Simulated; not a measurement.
# ZnCl2, PBE: a self-consistent calculation at fixed positions

Program: an electronic-structure code (development build), plane waves with its own PAW datasets. The cell is a known structure type with other elements put in, at an estimated volume. It was generated, and needn't be a real material.

## Input

Lengths are in Å, energies in eV and positions fractional. Keys for the starting density, mixing and convergence are left out.

```yaml
crystal:
  lattice:
    - [3.766368, 0.0, 0.0]
    - [-1.883184, 3.26177, 0.0]
    - [0.0, -2.17451, 5.998642]
  atoms:
    - { symbol: Zn, position: [0.0, 0.0, 0.0] }
    - { symbol: Cl, position: [0.25, 0.5, 0.75] }
    - { symbol: Cl, position: [0.75, 0.5, 0.25] }
kpoints:
  mp_grid: { grid: [6, 6, 3], shift: [0.0, 0.0, 0.0] }
magnetization:
  spin_polarized: false
scf:
  occupations: { method: cold, width: 0.0216 }
  lower_state_search: "off"
hamiltonian:
  pseudopotentials: { kind: paw }
  xc: pbe
basis:
  ecutwfc: 420
```

## Result

- Free energy: -5480.9644 eV per cell, -1826.9881 eV per atom (its zero depends on the PAW datasets)
- Energy extrapolated to zero smearing: -5480.9644 eV per cell
- Valence electrons: 26
- k-points at the start of the run: 34
- Spin: not polarised

Electrons near each atom are the smooth valence density's integral over a sphere (radii in Å: Zn 1.40, Cl 1.28). The spheres may overlap, only waves up to 11 Å⁻¹ are summed, and the values aren't ionic charges.

| Atom | Electrons |
|---|---|
| Zn 1 | 10.80 |
| Cl 2 | 6.14 |
| Cl 3 | 6.14 |

Long-wave Fourier components of the smooth valence density, as the integral over the cell of the density times exp(-iG·r), in electrons:

| h k l | d, Å | Re | Im |
|---|---|---|---|
| 0 0 1 | 5.999 | 10.6 | 0.00 |
| 1 0 0 | 3.209 | 8.60 | 0.00 |
| 0 1 -1 | 3.209 | 8.60 | 0.00 |
| 1 -1 0 | 3.209 | 8.60 | 0.00 |
| 0 1 0 | 3.067 | 1.23 | 0.00 |
| 1 0 -1 | 3.067 | 1.23 | 0.00 |
| 1 -1 1 | 3.067 | 1.23 | 0.00 |
| 0 0 2 | 2.999 | 1.41 | 0.00 |
| 1 0 1 | 2.641 | 13.4 | 0.00 |
| 0 1 -2 | 2.641 | 13.4 | 0.00 |
| 1 -1 -1 | 2.641 | 13.4 | 0.00 |
| 0 1 1 | 2.417 | 7.28 | 0.00 |
| 1 0 -2 | 2.417 | 7.28 | 0.00 |
| 1 -1 2 | 2.417 | 7.28 | 0.00 |

This state isn't known to be the ground state.
